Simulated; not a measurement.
# CrNaS2, HSE06: a self-consistent calculation at fixed positions

Program: an electronic-structure code (development build), plane waves with its own PAW datasets. The cell is strained, with displaced atoms. It was generated, and needn't be a real material.

## Input

Lengths are in Å, energies in eV and positions fractional. Keys for the starting density, mixing and convergence are left out.

```yaml
crystal:
  lattice:
    - [0.009679, -1.843343, 3.03962]
    - [0.928583, -3.436764, 0.006643]
    - [6.886558, -0.036106, 0.000164]
  atoms:
    - { symbol: Cr, position: [0.014099, 0.990308, 0.980812], spin: 3.0 }
    - { symbol: Na, position: [0.528063, 0.991244, 0.50529] }
    - { symbol: S, position: [0.24165, 0.471241, 0.795549] }
    - { symbol: S, position: [0.729618, 0.529347, 0.203305] }
kpoints:
  mp_grid: { grid: [4, 4, 2], shift: [0, 0, 0] }
magnetization:
  spin_polarized: true
scf:
  occupations: { method: gaussian, width: 0.0279 }
hamiltonian:
  pseudopotentials: { kind: paw }
  xc: hse06
basis:
  ecutwfc: 420
```

## Result

The hybrid ran on the mesh above. Its free energy and density were then corrected to a 6×6×3 mesh, by adding the change that a PBE run showed between the two meshes.

- Free energy: -6672.9729 eV per cell, -1668.2432 eV per atom (its zero depends on the PAW datasets)
- Valence electrons: 35
- k-points at the start of the run: 20
- Spin: collinear
- Total spin moment of the cell: about 3.0 μB

Electrons near each atom are the smooth valence density's integral over a sphere (radii in Å: Cr 1.40, Na 1.40, S 1.32). The spheres may overlap, only waves up to 11 Å⁻¹ are summed, and the values aren't ionic charges. The spin moments are the program's own, from other spheres that don't overlap.

| Atom | Electrons | Spin moment, μB |
|---|---|---|
| Cr 1 | 13.26 | 2.82 |
| Na 2 | 8.32 | 0.00 |
| S 3 | 5.53 | -0.07 |
| S 4 | 5.39 | -0.10 |

Long-wave Fourier components of the smooth valence density, as the integral over the cell of the density times exp(-iG·r), in electrons:

| h k l | d, Å | Re | Im |
|---|---|---|---|
| 0 0 1 | 6.560 | 7.24 | 1.76 |
| 0 0 2 | 3.280 | 11.2 | 1.84 |
| 0 1 1 | 3.043 | 1.95 | 1.52 |
| 1 1 0 | 3.043 | 1.95 | 0.51 |
| 1 0 0 | 3.036 | 2.55 | 0.32 |
| 1 1 1 | 2.949 | 10.6 | -0.66 |
| 1 0 -1 | 2.933 | 10.5 | -3.31 |
| 0 1 0 | 2.931 | 10.7 | 0.94 |
| 0 1 2 | 2.617 | 18.0 | 2.47 |
| 1 0 1 | 2.607 | 18.3 | -0.68 |
| 1 1 -1 | 2.604 | 18.1 | -1.50 |
| 1 1 2 | 2.436 | 0.46 | 2.67 |
| 1 0 -2 | 2.422 | -0.19 | -2.07 |
| 0 1 -1 | 2.416 | 0.43 | -0.97 |

This state isn't known to be the ground state. The atoms' spin moments are those before the correction to the finer mesh. A hybrid can settle in a wrong state on a partly filled d or f shell, so these values are doubtful.
